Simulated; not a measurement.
# AgSnHf, PBE: a self-consistent calculation at fixed positions

Program: an electronic-structure code (development build), plane waves with its own PAW datasets. The cell is a known structure type with other elements put in, then strained and with its atoms displaced. It was generated, and needn't be a real material.

## Input

Lengths are in Å, energies in eV and positions fractional. Keys for the starting density, mixing and convergence are left out.

```yaml
crystal:
  lattice:
    - [0.041479, 3.228553, 3.271335]
    - [3.283973, 0.048871, 3.263943]
    - [3.27339, 3.210578, 0.059454]
  atoms:
    - { symbol: Ag, position: [0.528812, 0.467324, 0.509194] }
    - { symbol: Sn, position: [0.003501, 0.978392, 0.029122] }
    - { symbol: Hf, position: [0.230354, 0.253748, 0.226303] }
kpoints:
  mp_grid: { grid: [5, 5, 5], shift: [0.0, 0.0, 0.0] }
magnetization:
  spin_polarized: false
scf:
  occupations: { method: tetrahedron }
  lower_state_search: "off"
hamiltonian:
  pseudopotentials: { kind: paw }
  xc: pbe
basis:
  ecutwfc: 420
```

## Result

- Free energy: -29334.9440 eV per cell, -9778.3147 eV per atom (its zero depends on the PAW datasets)
- Valence electrons: 59
- k-points at the start of the run: 63
- Spin: not polarised

Electrons near each atom are the smooth valence density's integral over a sphere (radii in Å: Ag 1.40, Sn 1.40, Hf 1.40). The spheres may overlap, only waves up to 11 Å⁻¹ are summed, and the values aren't ionic charges.

| Atom | Electrons |
|---|---|
| Ag 1 | 18.24 |
| Sn 2 | 12.55 |
| Hf 3 | 24.13 |

Long-wave Fourier components of the smooth valence density, as its integral over the cell times exp(-iG·r), in electrons:

| h k l | d, Å | Re | Im |
|---|---|---|---|
| 1 1 1 | 3.787 | -9.66 | 18.9 |
| 1 0 0 | 3.724 | -2.08 | -17.0 |
| 0 1 0 | 3.711 | -5.01 | -21.2 |
| 0 0 1 | 3.696 | -1.95 | -20.2 |
| 0 1 1 | 3.257 | 3.79 | -0.75 |
| 1 1 0 | 3.237 | 3.80 | -0.51 |
| 1 0 1 | 3.195 | 3.81 | -9.79 |
| 1 2 1 | 2.315 | 29.8 | 5.27 |
| 2 1 1 | 2.298 | 28.9 | 2.43 |
| 1 1 2 | 2.292 | 28.7 | 2.98 |
| 1 0 -1 | 2.278 | 29.7 | -0.57 |
| 1 -1 0 | 2.270 | 28.8 | -2.61 |
| 0 1 -1 | 2.251 | 28.7 | 2.05 |
| 1 2 2 | 1.977 | 1.25 | -12.6 |

This state isn't known to be the ground state.
